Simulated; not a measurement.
# Mn4O6C2, a composed functional: a self-consistent calculation at fixed positions

Program: an electronic-structure code (development build), plane waves with its own PAW datasets. The cell is a known structure type with other elements put in, at an estimated volume. It was generated, and needn't be a real material.

## Input

Lengths are in Å, energies in eV and positions fractional. Keys for the starting density, mixing and convergence are left out.

```yaml
crystal:
  lattice:
    - [4.59619, 0.0, 0.0]
    - [0.0, 9.04527, 0.0]
    - [-0.106017, 0.0, 3.080205]
  atoms:
    - { symbol: Mn, position: [0.21142, 0.07801, 0.21877] }
    - { symbol: Mn, position: [0.78858, 0.57801, 0.78123] }
    - { symbol: Mn, position: [0.78858, 0.92199, 0.78123] }
    - { symbol: Mn, position: [0.21142, 0.42199, 0.21877] }
    - { symbol: O, position: [0.97811, 0.25, 0.89] }
    - { symbol: O, position: [0.02189, 0.75, 0.11] }
    - { symbol: O, position: [0.38895, 0.63624, 0.33011] }
    - { symbol: O, position: [0.61105, 0.13624, 0.66989] }
    - { symbol: O, position: [0.61105, 0.36376, 0.66989] }
    - { symbol: O, position: [0.38895, 0.86376, 0.33011] }
    - { symbol: C, position: [0.26655, 0.75, 0.26433] }
    - { symbol: C, position: [0.73345, 0.25, 0.73567] }
kpoints:
  mp_grid: { grid: [4, 2, 6], shift: [0.0, 0.0, 0.0] }
magnetization:
  spin_polarized: false
scf:
  occupations: { method: fermi_dirac, width: 0.0164 }
  lower_state_search: "off"
hamiltonian:
  pseudopotentials: { kind: paw }
  xc:
    exchange: { pbe: { weight: 1.0, kappa: 1.229, mu: 0.2743 } }
    correlation: lda
basis:
  ecutwfc: 420
```

## Result

- Free energy: -19786.3574 eV per cell, -1648.8631 eV per atom (its zero depends on the PAW datasets)
- Energy extrapolated to zero smearing: -19786.3485 eV per cell
- Valence electrons: 104
- k-points at the start of the run: 28
- Spin: not polarised

Electrons near each atom are the smooth valence density's integral over a sphere (radii in Å: Mn 1.40, O 0.95, C 1.06). The spheres may overlap, only waves up to 11 Å⁻¹ are summed, and the values aren't ionic charges.

| Atom | Electrons |
|---|---|
| Mn 1 | 14.18 |
| Mn 2 | 14.18 |
| Mn 3 | 14.18 |
| Mn 4 | 14.18 |
| O 5 | 6.15 |
| O 6 | 6.15 |
| O 7 | 6.18 |
| O 8 | 6.18 |
| O 9 | 6.18 |
| O 10 | 6.18 |
| C 11 | 7.24 |
| C 12 | 7.24 |

Long-wave Fourier components of the smooth valence density, as its integral over the cell times exp(-iG·r), in electrons:

| h k l | d, Å | Re | Im |
|---|---|---|---|
| 1 0 0 | 4.593 | 6.04 | 0.00 |
| 0 2 0 | 4.523 | 8.89 | 0.00 |
| 1 1 0 | 4.096 | -5.33 | 0.00 |
| 1 -1 0 | 4.096 | 5.33 | 0.00 |
| 1 2 0 | 3.223 | -0.53 | 0.00 |
| 1 -2 0 | 3.223 | -0.53 | 0.00 |
| 0 0 1 | 3.080 | 6.13 | 0.00 |
| 0 1 1 | 2.916 | 2.41 | 0.00 |
| 0 1 -1 | 2.916 | -2.41 | 0.00 |
| 1 0 -1 | 2.600 | 63.4 | 0.00 |
| 0 2 1 | 2.546 | -0.47 | 0.00 |
| 0 2 -1 | 2.546 | -0.47 | 0.00 |
| 1 3 0 | 2.521 | -34.7 | 0.00 |
| 1 -3 0 | 2.521 | 34.7 | 0.00 |

This state isn't known to be the ground state.
